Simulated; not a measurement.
# SrN5, a composed functional: a self-consistent calculation at fixed positions

Program: an electronic-structure code (development build), plane waves with its own PAW datasets. The cell is a known structure type with other elements put in, at an estimated volume. It was generated, and needn't be a real material.

## Input

Lengths are in Å, energies in eV and positions fractional. Keys for the starting density, mixing and convergence are left out.

```yaml
crystal:
  lattice:
    - [2.322435, 4.022572, 0.0]
    - [-2.322435, 4.022572, 0.0]
    - [0.0, 0.0, 3.808481]
  atoms:
    - { symbol: Sr, position: [0.0, 0.0, 0.0] }
    - { symbol: "N", position: [0.5, 0.5, 0.5] }
    - { symbol: "N", position: [0.5, 0.0, 0.5] }
    - { symbol: "N", position: [0.0, 0.5, 0.5] }
    - { symbol: "N", position: [0.3333, 0.3334, 0.0] }
    - { symbol: "N", position: [0.6666, 0.6667, 0.0] }
kpoints:
  mp_grid: { grid: [3, 3, 3], shift: [0, 0, 0] }
magnetization:
  spin_polarized: false
scf:
  occupations: { method: fermi_dirac }
hamiltonian:
  pseudopotentials: { kind: paw }
  xc: { exchange: pbe, correlation: pbe, exx: { coeff: 0.384 } }
basis:
  ecutwfc: 420
```

## Result

The hybrid ran on the mesh above. Its free energy and density were then corrected to a 5×5×5 mesh, by adding the change that a PBE run showed between the two meshes.

- Free energy: -5444.1101 eV per cell, -907.3517 eV per atom (its zero depends on the PAW datasets)
- Valence electrons: 35
- k-points at the start of the run: 8
- Spin: not polarised

Electrons near each atom are the smooth valence density's integral over a sphere (radii in Å: Sr 1.40, N 1.02). The spheres may overlap, only waves up to 11 Å⁻¹ are summed, and the values aren't ionic charges.

| Atom | Electrons |
|---|---|
| Sr 1 | 8.05 |
| N 2 | 4.17 |
| N 3 | 4.17 |
| N 4 | 4.17 |
| N 5 | 4.24 |
| N 6 | 4.24 |

Long-wave Fourier components of the smooth valence density, as its integral over the cell times exp(-iG·r), in electrons:

| h k l | d, Å | Re | Im |
|---|---|---|---|
| 0 1 0 | 4.023 | -1.60 | 0.00 |
| 1 0 0 | 4.023 | -1.60 | 0.00 |
| 1 1 0 | 4.023 | -1.60 | 0.00 |
| 0 0 1 | 3.808 | 2.34 | 0.00 |
| 0 1 1 | 2.766 | 4.07 | 0.00 |
| 0 1 -1 | 2.766 | 4.07 | 0.00 |
| 1 0 1 | 2.766 | 4.07 | 0.00 |
| 1 0 -1 | 2.766 | 4.07 | 0.00 |
| 1 1 1 | 2.766 | 4.07 | 0.00 |
| 1 1 -1 | 2.766 | 4.07 | 0.00 |
| 1 -1 0 | 2.322 | 5.23 | 0.00 |
| 1 2 0 | 2.322 | 5.23 | 0.00 |
| 2 1 0 | 2.322 | 5.23 | 0.00 |
| 0 2 0 | 2.011 | 6.08 | 0.00 |

This state isn't known to be the ground state.
